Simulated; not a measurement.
# TiSe2Li, r2SCAN: a self-consistent calculation at fixed positions

Program: an electronic-structure code (development build), plane waves with its own PAW datasets. The cell is a known structure type with other elements put in, then strained and with its atoms displaced. It was generated, and needn't be a real material.

## Input

Lengths are in Å, energies in eV and positions fractional. Keys for the starting density, mixing and convergence are left out.

```yaml
crystal:
  lattice:
    - [3.562639, 0.029466, 0.010796]
    - [-1.755801, 3.006027, -0.018793]
    - [0.018053, -0.025865, 6.138505]
  atoms:
    - { symbol: Ti, position: [0.936434, 0.856852, 0.974746] }
    - { symbol: Se, position: [0.38209, 0.705307, 0.282585] }
    - { symbol: Se, position: [0.650574, 0.268094, 0.717691] }
    - { symbol: Li, position: [0.95409, 0.02183, 0.477544] }
kpoints:
  mp_grid: { grid: [6, 6, 3], shift: [0.5, 0.0, 0.5] }
magnetization:
  spin_polarized: false
scf:
  occupations: { method: fermi_dirac }
  lower_state_search: "off"
hamiltonian:
  pseudopotentials: { kind: paw }
  xc: r2scan
basis:
  ecutwfc: 500
```

## Result

- Free energy: -13669.8805 eV per cell, -3417.4701 eV per atom (its zero depends on the PAW datasets)
- Energy extrapolated to zero smearing: -13669.8371 eV per cell
- Valence electrons: 47
- k-points at the start of the run: 54
- Spin: not polarised

Electrons near each atom are the smooth valence density's integral over a sphere (radii in Å: Ti 1.40, Se 1.40, Li 1.40). The spheres may overlap, only waves up to 11 Å⁻¹ are summed, and the values aren't ionic charges.

| Atom | Electrons |
|---|---|
| Ti 1 | 10.84 |
| Se 2 | 15.23 |
| Se 3 | 15.30 |
| Li 4 | 3.57 |

Long-wave Fourier components of the smooth valence density, as the integral over the cell of the density times exp(-iG·r), in electrons:

| h k l | d, Å | Re | Im |
|---|---|---|---|
| 0 0 1 | 6.138 | 1.83 | 1.25 |
| 1 0 0 | 3.091 | -6.09 | 4.99 |
| 0 0 2 | 3.069 | -11.7 | 2.93 |
| 1 -1 0 | 3.046 | -4.92 | -0.24 |
| 0 1 0 | 3.020 | 2.10 | 5.12 |
| 1 0 1 | 2.762 | -8.19 | 4.15 |
| 1 0 -1 | 2.760 | 22.6 | -0.49 |
| 1 -1 1 | 2.739 | 23.1 | -6.70 |
| 0 1 -1 | 2.720 | -15.5 | 3.48 |
| 1 -1 -1 | 2.718 | -9.71 | -2.14 |
| 0 1 1 | 2.701 | 21.7 | 7.48 |
| 1 0 2 | 2.179 | 20.5 | 2.74 |
| 1 0 -2 | 2.177 | 12.1 | -0.13 |
| 1 -1 2 | 2.172 | 10.3 | -0.62 |

This state isn't known to be the ground state.
